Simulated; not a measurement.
# Mo5, PBE: a self-consistent calculation at fixed positions

Program: an electronic-structure code (development build), plane waves with its own PAW datasets. The cell is a known structure type with other elements put in, then strained and with its atoms displaced. It was generated, and needn't be a real material.

## Input

Lengths are in Å, energies in eV and positions fractional. Keys for the starting density, mixing and convergence are left out.

```yaml
crystal:
  lattice:
    - [0.0205, 0.036915, 3.956395]
    - [3.173896, -3.250912, 1.965024]
    - [3.151581, 3.249097, -1.932123]
  atoms:
    - { symbol: Mo, position: [0.986588, 0.986838, 0.02881] }
    - { symbol: Mo, position: [0.31827, 0.793616, 0.578385] }
    - { symbol: Mo, position: [0.144285, 0.375466, 0.801658] }
    - { symbol: Mo, position: [0.568042, 0.258868, 0.417073] }
    - { symbol: Mo, position: [0.811307, 0.564585, 0.217643] }
kpoints:
  mp_grid: { grid: [5, 4, 4], shift: [0.0, 0.0, 0.5] }
magnetization:
  spin_polarized: false
scf:
  occupations: { method: fermi_dirac }
  lower_state_search: "off"
hamiltonian:
  pseudopotentials: { kind: paw }
  xc: pbe
basis:
  ecutwfc: 420
```

## Result

- Free energy: -24777.2690 eV per cell, -4955.4538 eV per atom (its zero depends on the PAW datasets)
- Energy extrapolated to zero smearing: -24777.1645 eV per cell
- Valence electrons: 70
- k-points at the start of the run: 40
- Spin: not polarised

Electrons near each atom are the smooth valence density's integral over a sphere (radii in Å: Mo 1.40). The spheres may overlap, only waves up to 11 Å⁻¹ are summed, and the values aren't ionic charges.

| Atom | Electrons |
|---|---|
| Mo 1 | 12.72 |
| Mo 2 | 12.85 |
| Mo 3 | 12.85 |
| Mo 4 | 13.00 |
| Mo 5 | 12.93 |

Long-wave Fourier components of the smooth valence density, as its integral over the cell times exp(-iG·r), in electrons:

| h k l | d, Å | Re | Im |
|---|---|---|---|
| 0 1 0 | 4.547 | -4.47 | -2.82 |
| 0 0 1 | 4.544 | -2.62 | -2.53 |
| 1 0 0 | 3.412 | 5.85 | -2.37 |
| 1 1 0 | 3.370 | 4.44 | -1.52 |
| 1 1 -1 | 3.357 | -4.67 | 1.33 |
| 1 0 -1 | 3.338 | 0.90 | 1.45 |
| 0 1 -1 | 3.268 | 2.23 | -2.13 |
| 0 1 1 | 3.163 | 4.09 | 1.28 |
| 1 0 1 | 2.364 | 26.9 | 4.29 |
| 1 -1 0 | 2.354 | -1.26 | -4.47 |
| 1 1 1 | 2.329 | -3.37 | -2.45 |
| 1 2 -1 | 2.328 | 3.47 | 4.70 |
| 1 1 -2 | 2.317 | 25.5 | 9.36 |
| 1 2 0 | 2.313 | 24.1 | 7.00 |

This state isn't known to be the ground state.
